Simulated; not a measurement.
# OsF6K, PBE: a self-consistent calculation at fixed positions

Program: an electronic-structure code (development build), plane waves with its own PAW datasets. The cell is strained, with displaced atoms. It was generated, and needn't be a real material.

## Input

Lengths are in Å, energies in eV and positions fractional. Keys for the starting density, mixing and convergence are left out.

```yaml
crystal:
  lattice:
    - [4.789476, -0.000127, -0.017403]
    - [-0.598748, 4.801442, 0.009325]
    - [-0.615694, -0.67874, 4.723446]
  atoms:
    - { symbol: Os, position: [0.007859, 0.021998, 0.016548] }
    - { symbol: F, position: [0.74204, 0.803372, 0.107995] }
    - { symbol: F, position: [0.093203, 0.728664, 0.801091] }
    - { symbol: F, position: [0.795488, 0.102734, 0.726793] }
    - { symbol: F, position: [0.25661, 0.225601, 0.901025] }
    - { symbol: F, position: [0.88653, 0.294355, 0.190587] }
    - { symbol: F, position: [0.180302, 0.883364, 0.263363] }
    - { symbol: K, position: [0.529317, 0.494541, 0.478376] }
kpoints:
  mp_grid: { grid: [4, 4, 4], shift: [0.5, 0.0, 0.0] }
magnetization:
  spin_polarized: false
scf:
  occupations: { method: fermi_dirac }
  lower_state_search: "off"
hamiltonian:
  pseudopotentials: { kind: paw }
  xc: pbe
basis:
  ecutwfc: 420
```

## Result

- Free energy: -17765.2796 eV per cell, -2220.6600 eV per atom (its zero depends on the PAW datasets)
- Energy extrapolated to zero smearing: -17765.1121 eV per cell
- Valence electrons: 67
- k-points at the start of the run: 32
- Spin: not polarised

Electrons near each atom are the smooth valence density's integral over a sphere (radii in Å: Os 1.40, F 0.96, K 1.40). The spheres may overlap, only waves up to 11 Å⁻¹ are summed, and the values aren't ionic charges.

| Atom | Electrons |
|---|---|
| Os 1 | 19.50 |
| F 2 | 6.96 |
| F 3 | 6.86 |
| F 4 | 6.91 |
| F 5 | 7.00 |
| F 6 | 6.96 |
| F 7 | 7.05 |
| K 8 | 7.82 |

Long-wave Fourier components of the smooth valence density, as the integral over the cell of the density times exp(-iG·r), in electrons:

| h k l | d, Å | Re | Im |
|---|---|---|---|
| 0 1 0 | 4.754 | 15.5 | -1.52 |
| 0 0 1 | 4.722 | 18.3 | -2.32 |
| 1 0 0 | 4.700 | 19.4 | 1.68 |
| 0 1 -1 | 3.614 | 13.0 | -1.75 |
| 1 0 -1 | 3.611 | 15.2 | -1.22 |
| 1 -1 0 | 3.608 | 14.6 | -0.59 |
| 0 1 1 | 3.136 | 17.7 | -1.36 |
| 1 1 0 | 3.127 | 17.7 | -0.40 |
| 1 0 1 | 3.108 | 19.1 | -2.10 |
| 1 -1 -1 | 2.877 | 11.2 | 3.16 |
| 1 1 -1 | 2.873 | 9.12 | 1.16 |
| 1 -1 1 | 2.857 | 7.84 | 0.88 |
| 1 1 1 | 2.404 | -15.9 | -2.13 |
| 0 2 0 | 2.377 | -4.42 | 1.29 |

This state isn't known to be the ground state.
